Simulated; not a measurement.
# Pd8S8, a composed functional +U: a self-consistent calculation at fixed positions

Program: an electronic-structure code (development build), plane waves with its own PAW datasets. The cell matches entry 9008964 of the Crystallography Open Database, at 1.012 times its volume per atom.

## Input

Lengths are in Å, energies in eV and positions fractional. Keys for the starting density, mixing and convergence are left out.

```yaml
crystal:
  lattice:
    - [6.74718714, 0.0, 0.0]
    - [0.0, 6.74718714, 0.0]
    - [0.0, 0.0, 6.92791537]
  atoms:
    - { symbol: Pd, position: [0.0, 0.0, 0.25], spin: 1.0 }
    - { symbol: Pd, position: [0.0, 0.0, 0.75], spin: 1.0 }
    - { symbol: Pd, position: [0.0, 0.5, 0.0], spin: 1.0 }
    - { symbol: Pd, position: [0.5, 0.0, 0.5], spin: 1.0 }
    - { symbol: Pd, position: [0.455, 0.235, 0.5], spin: -1.0 }
    - { symbol: Pd, position: [0.765, 0.455, 0.0], spin: -1.0 }
    - { symbol: Pd, position: [0.545, 0.765, 0.5], spin: -1.0 }
    - { symbol: Pd, position: [0.235, 0.545, 0.0], spin: -1.0 }
    - { symbol: S, position: [0.2, 0.325, 0.23] }
    - { symbol: S, position: [0.675, 0.2, 0.73] }
    - { symbol: S, position: [0.8, 0.675, 0.23] }
    - { symbol: S, position: [0.325, 0.8, 0.73] }
    - { symbol: S, position: [0.8, 0.675, 0.77] }
    - { symbol: S, position: [0.325, 0.8, 0.27] }
    - { symbol: S, position: [0.2, 0.325, 0.77] }
    - { symbol: S, position: [0.675, 0.2, 0.27] }
kpoints:
  mp_grid: { grid: [3, 3, 3], shift: [0.5, 0.5, 0.0] }
magnetization:
  spin_polarized: true
scf:
  occupations: { method: gaussian, width: 0.1142 }
hamiltonian:
  pseudopotentials: { kind: paw }
  xc:
    exchange: { pbe: { weight: 1.0, kappa: 1.181, mu: 0.21 } }
    correlation: { pbe: 1.0 }
  hubbard:
    projectors: all-electron-ortho-atomic
    sites: [{ species: Pd, l: d, u_eff: 1.7 }]
basis:
  ecutwfc: 420
```

## Result

- Free energy: -62901.5818 eV per cell, -3931.3489 eV per atom (its zero depends on the PAW datasets)
- Energy extrapolated to zero smearing: -62901.5462 eV per cell
- Valence electrons: 192
- k-points at the start of the run: 6
- Spin: collinear
- Total spin moment of the cell: about -1.8 μB

Electrons near each atom are the smooth valence density's integral over a sphere (radii in Å: Pd 1.40, S 1.32). The spheres may overlap, only waves up to 11 Å⁻¹ are summed, and the values aren't ionic charges. The spin moments are the program's own, from other spheres that don't overlap.

| Atom | Electrons | Spin moment, μB |
|---|---|---|
| Pd 1 | 17.07 | 0.04 |
| Pd 2 | 17.07 | 0.04 |
| Pd 3 | 24.44 | -0.28 |
| Pd 4 | 24.44 | -0.28 |
| Pd 5 | 20.91 | -0.19 |
| Pd 6 | 20.91 | -0.19 |
| Pd 7 | 20.91 | -0.19 |
| Pd 8 | 20.91 | -0.19 |
| S 9 | 5.46 | 0.00 |
| S 10 | 5.46 | 0.00 |
| S 11 | 5.46 | 0.00 |
| S 12 | 5.46 | 0.00 |
| S 13 | 5.46 | 0.00 |
| S 14 | 5.46 | 0.00 |
| S 15 | 5.46 | 0.00 |
| S 16 | 5.46 | 0.00 |

Long-wave Fourier components of the smooth valence density, as its integral over the cell times exp(-iG·r), in electrons:

| h k l | d, Å | Re | Im |
|---|---|---|---|
| 0 1 0 | 6.747 | 1.69 | 0.00 |
| 1 0 0 | 6.747 | 1.69 | 0.00 |
| 0 1 1 | 4.834 | -62.5 | 0.00 |
| 0 1 -1 | 4.834 | -62.5 | 0.00 |
| 1 0 1 | 4.834 | 62.5 | 0.00 |
| 1 0 -1 | 4.834 | 62.5 | 0.00 |
| 1 1 0 | 4.771 | -10.1 | 0.00 |
| 1 -1 0 | 4.771 | -10.1 | 0.00 |
| 1 1 1 | 3.929 | 11.8 | 0.00 |
| 1 1 -1 | 3.929 | 11.8 | 0.00 |
| 1 -1 1 | 3.929 | -11.8 | 0.00 |
| 1 -1 -1 | 3.929 | -11.8 | 0.00 |
| 0 0 2 | 3.464 | 25.9 | 0.00 |
| 0 2 0 | 3.374 | 29.7 | 0.00 |

This state isn't known to be the ground state.
